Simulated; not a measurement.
# Co2Dy2Si4, r2SCAN +U: a self-consistent calculation at fixed positions

Program: an electronic-structure code (development build), plane waves with its own PAW datasets. The cell matches entry 1541018 of the Crystallography Open Database, at 1.042 times its volume per atom.

## Input

Lengths are in Å, energies in eV and positions fractional. Keys for the starting density, mixing and convergence are left out.

```yaml
crystal:
  lattice:
    - [2.02158658, 8.22473475, 0.0]
    - [2.02158658, -8.22473475, 0.0]
    - [0.0, 0.0, -3.99653675]
  atoms:
    - { symbol: Co, position: [0.66, 0.34, 0.25], spin: 3.0 }
    - { symbol: Co, position: [0.34, 0.66, 0.75], spin: -3.0 }
    - { symbol: Dy, position: [0.102, 0.898, 0.75], spin: 5.0 }
    - { symbol: Dy, position: [0.898, 0.102, 0.25], spin: -5.0 }
    - { symbol: Si, position: [0.473, 0.527, 0.75] }
    - { symbol: Si, position: [0.527, 0.473, 0.25] }
    - { symbol: Si, position: [0.252, 0.748, 0.25] }
    - { symbol: Si, position: [0.748, 0.252, 0.75] }
kpoints:
  mp_grid: { grid: [5, 5, 5], shift: [0.5, 0.5, 0.0] }
magnetization:
  spin_polarized: true
scf:
  occupations: { method: methfessel_paxton, width: 0.1218 }
hamiltonian:
  pseudopotentials: { kind: paw }
  xc: r2scan
  hubbard:
    projectors: all-electron-ortho-atomic
    sites:
      - { species: Co, l: d, u: 6.15, j: 0.43 }
      - { species: Dy, l: f, u: 7.88, j: 0.76 }
basis:
  ecutwfc: 500
```

## Result

- Free energy: -34055.2837 eV per cell, -4256.9105 eV per atom (its zero depends on the PAW datasets)
- Energy extrapolated to zero smearing: -34055.2837 eV per cell
- Valence electrons: 90
- k-points at the start of the run: 63 (the crystal's symmetry wasn't imposed)
- Spin: collinear
- Total spin moment of the cell: about 0.0 μB

Electrons near each atom are the smooth valence density's integral over a sphere (radii in Å: Co 1.39, Dy 1.40, Si 1.40). The spheres may overlap, only waves up to 11 Å⁻¹ are summed, and the values aren't ionic charges. The spin moments are the program's own, from other spheres that don't overlap.

| Atom | Electrons | Spin moment, μB |
|---|---|---|
| Co 1 | 16.89 | 1.73 |
| Co 2 | 16.89 | -1.73 |
| Dy 3 | 17.75 | 5.11 |
| Dy 4 | 17.75 | -5.11 |
| Si 5 | 4.03 | 0.03 |
| Si 6 | 4.03 | -0.03 |
| Si 7 | 3.45 | 0.01 |
| Si 8 | 3.45 | -0.01 |

Long-wave Fourier components of the smooth valence density, as its integral over the cell times exp(-iG·r), in electrons:

| h k l | d, Å | Re | Im |
|---|---|---|---|
| 1 -1 0 | 8.225 | -3.61 | 0.00 |
| 2 -2 0 | 4.112 | -36.3 | 0.00 |
| 0 1 0 | 3.926 | 4.57 | 0.00 |
| 1 0 0 | 3.926 | 4.57 | 0.00 |
| 1 -1 1 | 3.595 | 1.06 | 0.00 |
| 1 -1 -1 | 3.595 | -1.06 | 0.00 |
| 1 -2 0 | 3.254 | 14.7 | 0.00 |
| 2 -1 0 | 3.254 | 14.7 | 0.00 |
| 2 -2 1 | 2.866 | 30.8 | 0.00 |
| 2 -2 -1 | 2.866 | -30.8 | 0.00 |
| 0 1 1 | 2.801 | -33.2 | 0.00 |
| 0 1 -1 | 2.801 | 33.2 | 0.00 |
| 1 0 1 | 2.801 | 33.2 | 0.00 |
| 1 0 -1 | 2.801 | -33.2 | 0.00 |

This state isn't known to be the ground state. An open f shell has many self-consistent states, and a run often ends in a higher one.
